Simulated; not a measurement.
# Nb5Ni4P4, PBE: a self-consistent calculation at fixed positions

Program: an electronic-structure code (development build), plane waves with its own PAW datasets. The cell is strained, with displaced atoms. It was generated, and needn't be a real material.

## Input

Lengths are in Å, energies in eV and positions fractional. Keys for the starting density, mixing and convergence are left out.

```yaml
crystal:
  lattice:
    - [0.025731, -0.01845, 3.587337]
    - [5.027692, -4.986229, 1.855913]
    - [5.154464, 5.138732, -1.783411]
  atoms:
    - { symbol: Nb, position: [0.488595, 0.009208, 0.006973], spin: 1.0 }
    - { symbol: Nb, position: [0.126294, 0.057231, 0.326304], spin: 1.0 }
    - { symbol: Nb, position: [0.190012, 0.675277, 0.060442], spin: 1.0 }
    - { symbol: Nb, position: [0.89442, 0.934045, 0.6789], spin: 1.0 }
    - { symbol: Nb, position: [0.787461, 0.327677, 0.938101], spin: 1.0 }
    - { symbol: Ni, position: [0.416367, 0.6877, 0.481151], spin: 2.0 }
    - { symbol: Ni, position: [0.074727, 0.525928, 0.697217], spin: 2.0 }
    - { symbol: Ni, position: [0.616597, 0.316307, 0.522528], spin: 2.0 }
    - { symbol: Ni, position: [0.920608, 0.470674, 0.305733], spin: 2.0 }
    - { symbol: P, position: [0.244985, 0.203808, 0.681892] }
    - { symbol: P, position: [0.455631, 0.317466, 0.20126] }
    - { symbol: P, position: [0.76827, 0.788773, 0.311428] }
    - { symbol: P, position: [0.542322, 0.681097, 0.79355] }
kpoints:
  mp_grid: { grid: [5, 3, 3], shift: [0.0, 0.0, 0.0] }
magnetization:
  spin_polarized: true
scf:
  occupations: { method: fermi_dirac }
hamiltonian:
  pseudopotentials: { kind: paw }
  xc: pbe
basis:
  ecutwfc: 420
```

## Result

- Free energy: -49153.9802 eV per cell, -3781.0754 eV per atom (its zero depends on the PAW datasets)
- Energy extrapolated to zero smearing: -49153.8722 eV per cell
- Valence electrons: 157
- k-points at the start of the run: 23
- Spin: collinear, with every site's spin moment under 0.01 μB

Electrons near each atom are the smooth valence density's integral over a sphere (radii in Å: Nb 1.40, Ni 1.38, P 1.39). The spheres may overlap, only waves up to 11 Å⁻¹ are summed, and the values aren't ionic charges.

| Atom | Electrons |
|---|---|
| Nb 1 | 11.45 |
| Nb 2 | 11.32 |
| Nb 3 | 11.34 |
| Nb 4 | 11.32 |
| Nb 5 | 11.36 |
| Ni 6 | 18.07 |
| Ni 7 | 18.18 |
| Ni 8 | 18.04 |
| Ni 9 | 18.14 |
| P 10 | 5.08 |
| P 11 | 5.19 |
| P 12 | 5.11 |
| P 13 | 5.21 |

Long-wave Fourier components of the smooth valence density, as its integral over the cell times exp(-iG·r), in electrons:

| h k l | d, Å | Re | Im |
|---|---|---|---|
| 0 0 1 | 7.281 | -23.7 | 0.23 |
| 0 1 0 | 7.064 | -26.2 | -0.14 |
| 0 1 1 | 5.089 | 13.4 | -1.49 |
| 0 1 -1 | 5.051 | 16.3 | 0.23 |
| 0 0 2 | 3.640 | 8.24 | -0.82 |
| 0 2 0 | 3.532 | 10.3 | 0.75 |
| 1 1 0 | 3.398 | 8.27 | -3.05 |
| 1 1 -1 | 3.392 | 5.65 | 2.92 |
| 1 0 0 | 3.369 | 6.76 | 1.77 |
| 1 0 -1 | 3.368 | 5.87 | -3.00 |
| 0 1 2 | 3.246 | 10.7 | -0.91 |
| 0 1 -2 | 3.226 | 1.03 | 0.07 |
| 0 2 1 | 3.187 | 3.61 | -1.87 |
| 0 2 -1 | 3.169 | 8.20 | -0.95 |

This state isn't known to be the ground state.
